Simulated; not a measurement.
# Mg2In4S8Se, PBE: a self-consistent calculation at fixed positions

Program: an electronic-structure code (development build), plane waves with its own PAW datasets. The cell is a crystal's, with a point defect. It was generated, and needn't be a real material.

## Input

Lengths are in Å, energies in eV and positions fractional. Keys for the starting density, mixing and convergence are left out.

```yaml
crystal:
  lattice:
    - [-0.168847, 5.203231, 5.14593]
    - [5.361783, -0.236039, 5.213122]
    - [5.438435, 5.347075, -0.31269]
  atoms:
    - { symbol: Mg, position: [0.943805, 0.99081, 0.051811] }
    - { symbol: Mg, position: [0.289631, 0.177168, 0.247134] }
    - { symbol: In, position: [0.651286, 0.612671, 0.62275] }
    - { symbol: In, position: [0.078964, 0.658593, 0.623566] }
    - { symbol: In, position: [0.623577, 0.62868, 0.145669] }
    - { symbol: In, position: [0.618093, 0.101832, 0.670678] }
    - { symbol: S, position: [0.324661, 0.376067, 0.43978] }
    - { symbol: S, position: [0.396601, 0.862896, 0.892887] }
    - { symbol: S, position: [0.392374, 0.399808, 0.849136] }
    - { symbol: S, position: [0.846225, 0.394016, 0.881758] }
    - { symbol: S, position: [0.835606, 0.373551, 0.390904] }
    - { symbol: S, position: [0.868352, 0.893461, 0.876563] }
    - { symbol: S, position: [0.345165, 0.879729, 0.414146] }
    - { symbol: S, position: [0.889551, 0.861171, 0.398757] }
    - { symbol: Se, position: [0.650724, 0.261662, 0.942474] }
kpoints:
  mp_grid: { grid: [3, 3, 3], shift: [0.0, 0.5, 0.5] }
magnetization:
  spin_polarized: false
scf:
  occupations: { method: fermi_dirac }
  lower_state_search: "off"
hamiltonian:
  pseudopotentials: { kind: paw }
  xc: pbe
basis:
  ecutwfc: 420
```

## Result

- Free energy: -38923.3390 eV per cell, -2594.8893 eV per atom (its zero depends on the PAW datasets)
- Energy extrapolated to zero smearing: -38923.2888 eV per cell
- Valence electrons: 136
- k-points at the start of the run: 14
- Spin: not polarised

Electrons near each atom are the smooth valence density's integral over a sphere (radii in Å: Mg 1.40, In 1.40, S 1.32, Se 1.40). The spheres may overlap, only waves up to 11 Å⁻¹ are summed, and the values aren't ionic charges.

| Atom | Electrons |
|---|---|
| Mg 1 | 9.50 |
| Mg 2 | 9.44 |
| In 3 | 11.61 |
| In 4 | 11.68 |
| In 5 | 11.37 |
| In 6 | 11.49 |
| S 7 | 5.26 |
| S 8 | 5.32 |
| S 9 | 5.76 |
| S 10 | 6.03 |
| S 11 | 5.33 |
| S 12 | 5.54 |
| S 13 | 5.54 |
| S 14 | 5.56 |
| Se 15 | 16.35 |

Long-wave Fourier components of the smooth valence density, as its integral over the cell times exp(-iG·r), in electrons:

| h k l | d, Å | Re | Im |
|---|---|---|---|
| 0 0 1 | 6.445 | 4.57 | 13.4 |
| 0 1 0 | 6.324 | -2.42 | -2.70 |
| 1 0 0 | 6.213 | -15.4 | 25.5 |
| 1 1 1 | 5.960 | -1.43 | 4.89 |
| 0 1 1 | 5.479 | 7.37 | -19.6 |
| 1 0 1 | 5.382 | -18.7 | 10.3 |
| 1 1 0 | 5.322 | 9.46 | 8.59 |
| 0 1 -1 | 3.927 | 9.87 | -9.20 |
| 1 0 -1 | 3.909 | 9.20 | 17.2 |
| 1 -1 0 | 3.877 | 4.74 | -16.8 |
| 1 1 2 | 3.803 | 18.5 | 13.1 |
| 1 2 1 | 3.732 | 22.4 | -4.19 |
| 2 1 1 | 3.656 | 3.29 | -0.71 |
| 0 1 2 | 3.338 | 20.6 | 5.88 |

This state isn't known to be the ground state.
